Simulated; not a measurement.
# YB2Ru3, PBEsol: a self-consistent calculation at fixed positions

Program: an electronic-structure code (development build), plane waves with its own PAW datasets. The cell is disordered. It was generated, and needn't be a real material.

## Input

Lengths are in Å, energies in eV and positions fractional. Keys for the starting density, mixing and convergence are left out.

```yaml
crystal:
  lattice:
    - [4.509805, 0.895734, 0.517536]
    - [-0.091894, 4.376307, 0.064906]
    - [0.5293, -0.294025, 4.521835]
  atoms:
    - { symbol: "Y", position: [0.188826, 0.622879, 0.669828] }
    - { symbol: B, position: [0.539205, 0.691038, 0.018073] }
    - { symbol: B, position: [0.97809, 0.16994, 0.78884] }
    - { symbol: Ru, position: [0.222524, 0.089054, 0.276538] }
    - { symbol: Ru, position: [0.697256, 0.301505, 0.240262] }
    - { symbol: Ru, position: [0.552894, 0.062132, 0.730885] }
kpoints:
  mp_grid: { grid: [4, 4, 4], shift: [0.0, 0.0, 0.5] }
magnetization:
  spin_polarized: false
scf:
  occupations: { method: gaussian, width: 0.0633 }
  lower_state_search: "off"
hamiltonian:
  pseudopotentials: { kind: paw }
  xc: pbesol
basis:
  ecutwfc: 420
```

## Result

- Free energy: -21547.4879 eV per cell, -3591.2480 eV per atom (its zero depends on the PAW datasets)
- Energy extrapolated to zero smearing: -21547.4806 eV per cell
- Valence electrons: 65
- k-points at the start of the run: 32
- Spin: not polarised

Electrons near each atom are the smooth valence density's integral over a sphere (radii in Å: Y 1.40, B 1.15, Ru 1.40). The spheres may overlap, only waves up to 11 Å⁻¹ are summed, and the values aren't ionic charges.

| Atom | Electrons |
|---|---|
| Y 1 | 9.25 |
| B 2 | 2.77 |
| B 3 | 2.85 |
| Ru 4 | 15.40 |
| Ru 5 | 15.42 |
| Ru 6 | 15.43 |

Long-wave Fourier components of the smooth valence density, as the integral over the cell of the density times exp(-iG·r), in electrons:

| h k l | d, Å | Re | Im |
|---|---|---|---|
| 0 0 1 | 4.440 | -3.90 | -4.02 |
| 1 0 0 | 4.440 | -10.9 | -2.63 |
| 0 1 0 | 4.292 | 12.9 | -17.6 |
| 1 0 1 | 3.565 | -0.60 | 0.64 |
| 1 1 0 | 3.429 | 2.07 | -0.07 |
| 0 1 -1 | 3.239 | 12.1 | -1.50 |
| 0 1 1 | 2.952 | -13.4 | 1.11 |
| 1 1 1 | 2.854 | -16.1 | -13.2 |
| 1 0 -1 | 2.837 | -1.84 | 8.50 |
| 1 -1 0 | 2.828 | -13.5 | -8.72 |
| 1 -1 1 | 2.642 | -11.1 | -9.61 |
| 1 1 -1 | 2.592 | 17.0 | 6.85 |
| 0 0 2 | 2.220 | -21.5 | -3.03 |
| 2 0 0 | 2.220 | -7.72 | -13.1 |

This state isn't known to be the ground state.
